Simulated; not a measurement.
# Sc2Zn2, a composed functional: a self-consistent calculation at fixed positions

Program: an electronic-structure code (development build), plane waves with its own PAW datasets. The cell is a crystal's, with a point defect. It was generated, and needn't be a real material.

## Input

Lengths are in Å, energies in eV and positions fractional. Keys for the starting density, mixing and convergence are left out.

```yaml
crystal:
  lattice:
    - [6.520379, -0.079547, -0.054644]
    - [-0.039774, 3.329839, -0.030823]
    - [-0.027322, -0.030823, 3.290433]
  atoms:
    - { symbol: Sc, position: [0.233387, 0.618124, 0.382009] }
    - { symbol: Zn, position: [0.777691, 0.476887, 0.599187] }
    - { symbol: Zn, position: [0.992989, 0.071211, 0.061773] }
    - { symbol: Sc, position: [0.538762, 0.105451, 0.91342] }
kpoints:
  mp_grid: { grid: [3, 5, 6], shift: [0.5, 0.5, 0.0] }
magnetization:
  spin_polarized: false
scf:
  occupations: { method: fermi_dirac }
  lower_state_search: "off"
hamiltonian:
  pseudopotentials: { kind: paw }
  xc: { exchange: r2scan, correlation: pbesol }
basis:
  ecutwfc: 500
```

## Result

- Free energy: -10948.0171 eV per cell, -2737.0043 eV per atom (its zero depends on the PAW datasets)
- Energy extrapolated to zero smearing: -10947.9554 eV per cell
- Valence electrons: 46
- k-points at the start of the run: 46
- Spin: not polarised

Electrons near each atom are the smooth valence density's integral over a sphere (radii in Å: Sc 1.40, Zn 1.40). The spheres may overlap, only waves up to 11 Å⁻¹ are summed, and the values aren't ionic charges.

| Atom | Electrons |
|---|---|
| Sc 1 | 9.68 |
| Zn 2 | 11.52 |
| Zn 3 | 11.48 |
| Sc 4 | 9.72 |

Long-wave Fourier components of the smooth valence density, as its integral over the cell times exp(-iG·r), in electrons:

| h k l | d, Å | Re | Im |
|---|---|---|---|
| 1 0 0 | 6.518 | 4.56 | 4.07 |
| 0 1 0 | 3.329 | -0.43 | -4.80 |
| 0 0 1 | 3.290 | 1.84 | 0.77 |
| 2 0 0 | 3.259 | -0.16 | -0.81 |
| 1 -1 0 | 2.994 | -5.58 | -2.47 |
| 1 0 -1 | 2.957 | 10.7 | 5.34 |
| 1 1 0 | 2.936 | 7.41 | -1.90 |
| 1 0 1 | 2.917 | -8.58 | -6.49 |
| 0 1 -1 | 2.362 | 14.6 | -4.88 |
| 2 -1 0 | 2.358 | 20.4 | 5.17 |
| 2 0 -1 | 2.335 | 20.0 | -1.45 |
| 0 1 1 | 2.318 | 20.8 | -9.18 |
| 2 1 0 | 2.301 | 19.7 | -10.8 |
| 2 0 1 | 2.296 | 18.4 | -3.71 |

This state isn't known to be the ground state.
